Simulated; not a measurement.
# Sn3Ag3Ru4Al4, r2SCAN: a self-consistent calculation at fixed positions

Program: an electronic-structure code (development build), plane waves with its own PAW datasets. The cell is a stack of two films. It was generated, and needn't be a real material.

## Input

Lengths are in Å, energies in eV and positions fractional. Keys for the starting density, mixing and convergence are left out.

```yaml
crystal:
  lattice:
    - [3.220801, 0.000981, -0.013466]
    - [-0.000981, -3.220137, -0.006612]
    - [-0.095524, 0.046905, 22.589263]
  atoms:
    - { symbol: Sn, position: [0.308197, 0.459597, 0.119095] }
    - { symbol: Sn, position: [0.31817, 0.477738, 0.301964] }
    - { symbol: Sn, position: [0.301331, 0.48909, 0.46027] }
    - { symbol: Ag, position: [0.723408, 0.934998, 0.04323] }
    - { symbol: Ag, position: [0.785439, 0.006302, 0.211915] }
    - { symbol: Ag, position: [0.819018, 0.965581, 0.386269] }
    - { symbol: Ru, position: [0.778793, 0.163984, 0.602762] }
    - { symbol: Ru, position: [0.970235, 0.171115, 0.726579] }
    - { symbol: Ru, position: [0.877664, 0.160273, 0.842422] }
    - { symbol: Ru, position: [0.865237, 0.111022, 0.949636] }
    - { symbol: Al, position: [0.411734, 0.702464, 0.549747] }
    - { symbol: Al, position: [0.407833, 0.59047, 0.668838] }
    - { symbol: Al, position: [0.330396, 0.64284, 0.781706] }
    - { symbol: Al, position: [0.29414, 0.702759, 0.890198] }
kpoints:
  mp_grid: { grid: [6, 6, 1], shift: [0.0, 0.0, 0.5] }
magnetization:
  spin_polarized: false
scf:
  occupations: { method: gaussian, width: 0.0952 }
  lower_state_search: "off"
hamiltonian:
  pseudopotentials: { kind: paw }
  xc: r2scan
basis:
  ecutwfc: 500
```

## Result

- Free energy: -66647.4059 eV per cell, -4760.5290 eV per atom (its zero depends on the PAW datasets)
- Energy extrapolated to zero smearing: -66647.3810 eV per cell
- Valence electrons: 175
- k-points at the start of the run: 20
- Spin: not polarised

Electrons near each atom are the smooth valence density's integral over a sphere (radii in Å: Sn 1.40, Ag 1.40, Ru 1.40, Al 1.40). The spheres may overlap, only waves up to 11 Å⁻¹ are summed, and the values aren't ionic charges.

| Atom | Electrons |
|---|---|
| Sn 1 | 12.30 |
| Sn 2 | 12.26 |
| Sn 3 | 12.56 |
| Ag 4 | 18.39 |
| Ag 5 | 18.03 |
| Ag 6 | 18.22 |
| Ru 7 | 15.42 |
| Ru 8 | 15.52 |
| Ru 9 | 15.62 |
| Ru 10 | 15.42 |
| Al 11 | 2.96 |
| Al 12 | 2.67 |
| Al 13 | 2.88 |
| Al 14 | 2.95 |

Long-wave Fourier components of the smooth valence density, as its integral over the cell times exp(-iG·r), in electrons:

| h k l | d, Å | Re | Im |
|---|---|---|---|
| 0 0 1 | 22.588 | 8.08 | -10.1 |
| 0 0 2 | 11.294 | -1.27 | 5.17 |
| 0 0 3 | 7.529 | 7.59 | -8.92 |
| 0 0 4 | 5.647 | -6.97 | 3.03 |
| 0 0 5 | 4.518 | 15.2 | -8.53 |
| 0 0 6 | 3.765 | -15.7 | -9.21 |
| 0 0 7 | 3.227 | 3.40 | -8.58 |
| 1 0 0 | 3.221 | 21.4 | 38.7 |
| 0 1 0 | 3.220 | 35.0 | -27.4 |
| 1 0 -1 | 3.192 | 9.96 | -4.86 |
| 0 1 -1 | 3.190 | -6.32 | -5.81 |
| 0 1 1 | 3.186 | 37.8 | 4.63 |
| 1 0 1 | 3.185 | -1.63 | 32.2 |
| 1 0 -2 | 3.104 | -10.9 | -6.93 |

This state isn't known to be the ground state.
